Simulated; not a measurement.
# Pd3Ta, PBE: a self-consistent calculation at fixed positions

Program: an electronic-structure code (development build), plane waves with its own PAW datasets. The cell is strained, with displaced atoms. It was generated, and needn't be a real material.

## Input

Lengths are in Å, energies in eV and positions fractional. Keys for the starting density, mixing and convergence are left out.

```yaml
crystal:
  lattice:
    - [-7.0e-06, 3.938753, -0.000228]
    - [3.942548, -7.0e-06, 0.001917]
    - [1.9693, 1.969608, -4.052449]
  atoms:
    - { symbol: Pd, position: [0.744965, 0.234612, 0.521074] }
    - { symbol: Pd, position: [0.26587, 0.746459, 0.518658] }
    - { symbol: Ta, position: [0.003282, 0.982607, 0.998409] }
    - { symbol: Pd, position: [0.520171, 0.497302, 0.995691] }
kpoints:
  mp_grid: { grid: [5, 5, 5], shift: [0.0, 0.0, 0.5] }
magnetization:
  spin_polarized: false
scf:
  occupations: { method: fermi_dirac, width: 0.0307 }
  lower_state_search: "off"
hamiltonian:
  pseudopotentials: { kind: paw }
  xc: pbe
basis:
  ecutwfc: 420
```

## Result

- Free energy: -30852.6550 eV per cell, -7713.1638 eV per atom (its zero depends on the PAW datasets)
- Energy extrapolated to zero smearing: -30852.6530 eV per cell
- Valence electrons: 67
- k-points at the start of the run: 63
- Spin: not polarised

Electrons near each atom are the smooth valence density's integral over a sphere (radii in Å: Pd 1.40, Ta 1.40). The spheres may overlap, only waves up to 11 Å⁻¹ are summed, and the values aren't ionic charges.

| Atom | Electrons |
|---|---|
| Pd 1 | 17.46 |
| Pd 2 | 17.46 |
| Ta 3 | 11.04 |
| Pd 4 | 17.48 |

Long-wave Fourier components of the smooth valence density, as the integral over the cell of the density times exp(-iG·r), in electrons:

| h k l | d, Å | Re | Im |
|---|---|---|---|
| 0 0 1 | 4.053 | -5.23 | 3.97 |
| 0 1 0 | 3.547 | -4.44 | 0.68 |
| 0 1 1 | 3.544 | -6.19 | 0.41 |
| 1 0 1 | 3.543 | -3.81 | 1.00 |
| 1 0 0 | 3.543 | -6.98 | 1.56 |
| 1 -1 0 | 2.787 | -5.08 | -0.29 |
| 1 1 1 | 2.787 | -4.88 | 1.85 |
| 1 -1 1 | 2.297 | 30.6 | -5.42 |
| 1 1 0 | 2.297 | 30.9 | -0.13 |
| 1 1 2 | 2.296 | 30.5 | -3.96 |
| 1 -1 -1 | 2.295 | 30.8 | -1.56 |
| 0 1 -1 | 2.230 | -5.17 | 0.35 |
| 1 0 2 | 2.228 | -5.20 | 0.90 |
| 1 0 -1 | 2.228 | -3.05 | 1.30 |

This state isn't known to be the ground state.
